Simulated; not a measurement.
# RuO3Sr, PBE +U with spin-orbit coupling: a self-consistent calculation at fixed positions

Program: an electronic-structure code (development build), plane waves with its own PAW datasets. The cell is a known structure type with other elements put in, at an estimated volume, with no exact symmetry. It was generated, and needn't be a real material.

## Input

Lengths are in Å, energies in eV and positions fractional. Keys for the starting density, mixing and convergence are left out.

```yaml
crystal:
  lattice:
    - [3.93088544, 0.0, 0.0]
    - [0.0, 3.93088544, 0.0]
    - [0.0, 0.0, 3.93088544]
  atoms:
    - { symbol: Ru, position: [0.988608005, 0.987612063, 0.972969537] }
    - { symbol: O, position: [0.501059746, 0.981630575, 0.993722325] }
    - { symbol: O, position: [0.967265475, 0.516178636, 0.996003035] }
    - { symbol: O, position: [0.986241499, 0.000575614, 0.509003957] }
    - { symbol: Sr, position: [0.509375337, 0.489781648, 0.498902014] }
kpoints:
  mp_grid: { grid: [5, 5, 5], shift: [0.5, 0.5, 0.5] }
magnetization:
  noncollinear: true
  spin_orbit: true
scf:
  occupations: { method: fermi_dirac }
hamiltonian:
  pseudopotentials: { kind: paw_fr }
  xc: pbe
  hubbard:
    projectors: all-electron-ortho-atomic
    sites: [{ species: Ru, l: d, u_eff: 1.01 }]
basis:
  ecutwfc: 420
```

## Result

- Free energy: -11127.4658 eV per cell, -2225.4932 eV per atom (its zero depends on the PAW datasets)
- Energy extrapolated to zero smearing: -11127.4014 eV per cell
- Valence electrons: 44
- k-points at the start of the run: 63
- Spin: spinor wavefunctions, with every site's spin moment under 0.01 μB

Electrons near each atom are the smooth valence density's integral over a sphere (radii in Å: Ru 1.40, O 0.95, Sr 1.40). The spheres may overlap, only waves up to 11 Å⁻¹ are summed, and the values aren't ionic charges.

| Atom | Electrons |
|---|---|
| Ru 1 | 16.10 |
| O 2 | 5.73 |
| O 3 | 5.75 |
| O 4 | 5.76 |
| Sr 5 | 8.05 |

Eigenvalues of the Hubbard occupation matrices (spin and orbital together):

- Ru 1 4d: 0.41 0.41 0.41 0.41 0.74 0.74 0.82 0.82 0.84 0.84

Long-wave Fourier components of the smooth valence density, as the integral over the cell of the density times exp(-iG·r), in electrons:

| h k l | d, Å | Re | Im |
|---|---|---|---|
| 0 0 1 | 3.931 | 10.4 | 2.52 |
| 0 1 0 | 3.931 | 10.5 | 1.59 |
| 1 0 0 | 3.931 | 10.4 | 2.71 |
| 0 1 1 | 2.780 | 8.45 | 3.72 |
| 0 1 -1 | 2.780 | 8.75 | 0.06 |
| 1 0 1 | 2.780 | 8.39 | 2.61 |
| 1 0 -1 | 2.780 | 8.69 | -0.80 |
| 1 1 0 | 2.780 | 8.70 | 0.77 |
| 1 -1 0 | 2.780 | 8.94 | -0.97 |
| 1 1 1 | 2.269 | -6.95 | 1.12 |
| 1 1 -1 | 2.269 | -6.59 | -1.17 |
| 1 -1 1 | 2.269 | -6.52 | 0.52 |
| 1 -1 -1 | 2.269 | -6.52 | -1.80 |
| 0 0 2 | 1.965 | 16.2 | 1.94 |

A later search on this cell and these settings reached a state 11 meV per atom lower, so the state above isn't the ground state.
